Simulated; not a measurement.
# H2Cr2Cu2, r2SCAN +U: a self-consistent calculation at fixed positions

Program: an electronic-structure code (development build), plane waves with its own PAW datasets. The cell is a known structure type with other elements put in, at an estimated volume. It was generated, and needn't be a real material.

## Input

Lengths are in Å, energies in eV and positions fractional. Keys for the starting density, mixing and convergence are left out.

```yaml
crystal:
  lattice:
    - [3.27422417, 0.0, 0.0]
    - [1.63711209, -5.01441596, 0.0]
    - [0.0, 0.0, -3.95104613]
  symmetry: { detect: false, time_reversal: true }
  atoms:
    - { symbol: H, position: [0.2152, 0.5696, 0.75] }
    - { symbol: H, position: [0.7848, 0.4304, 0.25] }
    - { symbol: Cr, position: [0.571, 0.858, 0.75], spin: 3.0 }
    - { symbol: Cr, position: [0.429, 0.142, 0.25], spin: 3.0 }
    - { symbol: Cu, position: [0.86, 0.28, 0.75], spin: 1.0 }
    - { symbol: Cu, position: [0.14, 0.72, 0.25], spin: 1.0 }
kpoints:
  mp_grid: { grid: [6, 4, 5], shift: [0.5, 0.0, 0.5] }
magnetization:
  spin_polarized: true
scf:
  occupations: { method: fermi_dirac }
  lower_state_search: standard
hamiltonian:
  pseudopotentials: { kind: paw }
  xc: r2scan
  hubbard:
    projectors: all-electron-ortho-atomic
    sites:
      - { species: Cr, l: d, u: 4.02, j: 0.86 }
      - { species: Cu, l: d, u: 3.45, j: 0.69 }
basis:
  ecutwfc: 500
```

## Result

- Free energy: -20054.1811 eV per cell, -3342.3635 eV per atom (its zero depends on the PAW datasets)
- Energy extrapolated to zero smearing: -20054.1612 eV per cell
- Valence electrons: 68
- k-points at the start of the run: 60
- Spin: collinear
- Total spin moment of the cell: about 0.0 μB

Electrons near each atom are the smooth valence density's integral over a sphere (radii in Å: H 0.66, Cr 1.40, Cu 1.40). The spheres may overlap, only waves up to 11 Å⁻¹ are summed, and the values aren't ionic charges. The spin moments are the program's own, from other spheres that don't overlap.

| Atom | Electrons | Spin moment, μB |
|---|---|---|
| H 1 | 0.60 | 0.05 |
| H 2 | 0.60 | -0.05 |
| Cr 3 | 13.36 | -3.43 |
| Cr 4 | 13.36 | 3.43 |
| Cu 5 | 18.51 | 0.01 |
| Cu 6 | 18.51 | -0.01 |

Long-wave Fourier components of the smooth valence density, as its integral over the cell times exp(-iG·r), in electrons:

| h k l | d, Å | Re | Im |
|---|---|---|---|
| 0 1 0 | 5.014 | 7.11 | 0.00 |
| 1 1 0 | 3.112 | 1.82 | 0.00 |
| 1 0 0 | 3.112 | 1.82 | 0.00 |
| 0 1 1 | 3.103 | 13.6 | 0.00 |
| 0 1 -1 | 3.103 | -13.6 | 0.00 |
| 0 2 0 | 2.507 | -27.5 | 0.00 |
| 1 1 1 | 2.445 | 26.1 | 0.00 |
| 1 1 -1 | 2.445 | -26.1 | 0.00 |
| 1 0 1 | 2.445 | -26.1 | 0.00 |
| 1 0 -1 | 2.445 | 26.1 | 0.00 |
| 1 2 0 | 2.339 | -26.7 | 0.00 |
| 1 -1 0 | 2.339 | -26.7 | 0.00 |
| 0 2 1 | 2.117 | -21.9 | 0.00 |
| 0 2 -1 | 2.117 | 21.9 | 0.00 |

This state isn't known to be the ground state.
